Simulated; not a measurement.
# BC3H9, a composed functional: a self-consistent calculation at fixed positions

Program: an electronic-structure code (development build), plane waves with its own PAW datasets. The system is an isolated atom, molecule or cluster in a periodic box.

## Input

Lengths are in Å, energies in eV and positions fractional. Keys for the starting density, mixing and convergence are left out.

```yaml
crystal:
  lattice:
    - [13.455712, 0.0, 0.0]
    - [0.0, 15.736391, 0.0]
    - [0.0, 0.0, 15.22714]
  atoms:
    - { symbol: B, position: [0.435541217, 0.497639477, 0.504801722] }
    - { symbol: C, position: [0.491485747, 0.5055376, 0.417865969] }
    - { symbol: H, position: [0.570852333, 0.513192057, 0.43046145] }
    - { symbol: H, position: [0.480051415, 0.448685882, 0.379223386] }
    - { symbol: H, position: [0.462833994, 0.56173595, 0.382633451] }
    - { symbol: C, position: [0.463282652, 0.57510769, 0.558012908] }
    - { symbol: H, position: [0.542593759, 0.580131097, 0.563670519] }
    - { symbol: H, position: [0.434288491, 0.633048797, 0.523013834] }
    - { symbol: H, position: [0.429147667, 0.571478434, 0.620776614] }
    - { symbol: C, position: [0.484497387, 0.422823886, 0.550808976] }
    - { symbol: H, position: [0.5637547, 0.43577208, 0.558365068] }
    - { symbol: H, position: [0.450089357, 0.417964946, 0.61646352] }
    - { symbol: H, position: [0.471097924, 0.366951203, 0.514675127] }
kpoints:
  mp_grid: { grid: [1, 1, 1], shift: [0.0, 0.0, 0.0] }
magnetization:
  spin_polarized: false
scf:
  occupations: { method: fermi_dirac }
  lower_state_search: "off"
hamiltonian:
  pseudopotentials: { kind: paw }
  xc: { exchange: r2scan, correlation: pbe }
basis:
  ecutwfc: 500
```

## Result

- Free energy: -1056.3329 eV per cell, -81.2564 eV per atom (its zero depends on the PAW datasets)
- Energy extrapolated to zero smearing: -1056.3329 eV per cell
- Valence electrons: 24
- k-points at the start of the run: 1
- Spin: not polarised

Electrons near each atom are the smooth valence density's integral over a sphere (radii in Å: B 1.15, C 1.06, H 0.66). The spheres may overlap, only waves up to 11 Å⁻¹ are summed, and the values aren't ionic charges.

| Atom | Electrons |
|---|---|
| B 1 | 3.86 |
| C 2 | 4.67 |
| H 3 | 0.87 |
| H 4 | 0.90 |
| H 5 | 0.87 |
| C 6 | 4.71 |
| H 7 | 0.89 |
| H 8 | 0.85 |
| H 9 | 0.92 |
| C 10 | 4.71 |
| H 11 | 0.87 |
| H 12 | 0.87 |
| H 13 | 0.93 |

Long-wave Fourier components of the smooth valence density, as its integral over the cell times exp(-iG·r), in electrons:

| h k l | d, Å | Re | Im |
|---|---|---|---|
| 0 1 0 | 15.736 | -21.4 | 0.23 |
| 0 0 1 | 15.227 | -21.2 | 1.34 |
| 1 0 0 | 13.456 | -22.6 | -3.15 |
| 0 1 1 | 10.943 | 18.9 | -0.94 |
| 0 1 -1 | 10.943 | 18.9 | 0.63 |
| 1 1 0 | 10.227 | 20.7 | 2.60 |
| 1 -1 0 | 10.227 | 19.7 | 2.84 |
| 1 0 1 | 10.083 | 20.7 | 1.60 |
| 1 0 -1 | 10.083 | 19.3 | 3.95 |
| 1 1 1 | 8.490 | -18.8 | -1.54 |
| 1 1 -1 | 8.490 | -17.6 | -3.12 |
| 1 -1 1 | 8.490 | -17.9 | -1.92 |
| 1 -1 -1 | 8.490 | -16.9 | -2.97 |
| 0 2 0 | 7.868 | 14.9 | -0.43 |

This state isn't known to be the ground state.
